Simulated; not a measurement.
# Li4Pb2Si2S8, PBE: a self-consistent calculation at fixed positions

Program: an electronic-structure code (development build), plane waves with its own PAW datasets. The cell is strained, with displaced atoms. It was generated, and needn't be a real material.

## Input

Lengths are in Å, energies in eV and positions fractional. Keys for the starting density, mixing and convergence are left out.

```yaml
crystal:
  lattice:
    - [0.092042, 6.353542, 7.727151]
    - [3.226574, -3.139364, 3.870773]
    - [3.305659, 3.224927, -3.86536]
  atoms:
    - { symbol: Li, position: [0.383374, 0.8869, 0.126351] }
    - { symbol: Li, position: [0.862999, 0.351606, 0.605558] }
    - { symbol: Li, position: [0.123512, 0.616732, 0.370674] }
    - { symbol: Li, position: [0.645702, 0.160666, 0.907045] }
    - { symbol: Pb, position: [0.251299, 0.300087, 0.788553] }
    - { symbol: Pb, position: [0.75188, 0.773272, 0.261564] }
    - { symbol: Si, position: [0.989346, 0.021964, 0.991798] }
    - { symbol: Si, position: [0.490203, 0.514694, 0.497653] }
    - { symbol: S, position: [0.187749, 0.190464, 0.181332] }
    - { symbol: S, position: [0.656581, 0.721877, 0.684822] }
    - { symbol: S, position: [0.328047, 0.71856, 0.664532] }
    - { symbol: S, position: [0.83728, 0.192239, 0.205925] }
    - { symbol: S, position: [0.482925, 0.553356, 0.18787] }
    - { symbol: S, position: [0.992797, 0.024085, 0.654512] }
    - { symbol: S, position: [0.025454, 0.654115, 0.00345] }
    - { symbol: S, position: [0.507566, 0.134794, 0.476723] }
kpoints:
  mp_grid: { grid: [2, 4, 4], shift: [0.5, 0.0, 0.0] }
magnetization:
  spin_polarized: false
scf:
  occupations: { method: fermi_dirac }
  lower_state_search: "off"
hamiltonian:
  pseudopotentials: { kind: paw }
  xc: pbe
basis:
  ecutwfc: 420
```

## Result

- Free energy: -33132.6604 eV per cell, -2070.7913 eV per atom (its zero depends on the PAW datasets)
- Energy extrapolated to zero smearing: -33132.6604 eV per cell
- Valence electrons: 96
- k-points at the start of the run: 16
- Spin: not polarised

Electrons near each atom are the smooth valence density's integral over a sphere (radii in Å: Li 1.40, Pb 1.40, Si 1.40, S 1.32). The spheres may overlap, only waves up to 11 Å⁻¹ are summed, and the values aren't ionic charges.

| Atom | Electrons |
|---|---|
| Li 1 | 3.07 |
| Li 2 | 2.98 |
| Li 3 | 2.89 |
| Li 4 | 2.71 |
| Pb 5 | 11.81 |
| Pb 6 | 11.80 |
| Si 7 | 4.17 |
| Si 8 | 4.53 |
| S 9 | 5.37 |
| S 10 | 5.43 |
| S 11 | 5.56 |
| S 12 | 5.59 |
| S 13 | 5.61 |
| S 14 | 5.51 |
| S 15 | 5.41 |
| S 16 | 5.39 |

Long-wave Fourier components of the smooth valence density, as its integral over the cell times exp(-iG·r), in electrons:

| h k l | d, Å | Re | Im |
|---|---|---|---|
| 1 0 0 | 9.814 | -0.68 | -1.21 |
| 0 0 1 | 5.489 | 0.10 | -2.60 |
| 0 1 0 | 5.391 | 0.33 | 1.28 |
| 1 1 0 | 4.993 | -8.67 | 2.42 |
| 1 0 -1 | 4.985 | -7.63 | -4.84 |
| 0 1 -1 | 4.914 | -9.89 | -0.75 |
| 2 0 0 | 4.907 | -9.06 | 1.03 |
| 1 1 -1 | 4.779 | -1.60 | 0.48 |
| 1 0 1 | 4.617 | 22.8 | -3.52 |
| 1 -1 0 | 4.496 | 19.4 | 9.53 |
| 1 -1 1 | 4.089 | 0.02 | -0.74 |
| 2 1 0 | 3.876 | 2.71 | 2.85 |
| 2 1 -1 | 3.866 | -1.48 | 0.58 |
| 2 0 -1 | 3.833 | -3.84 | -1.18 |

This state isn't known to be the ground state.
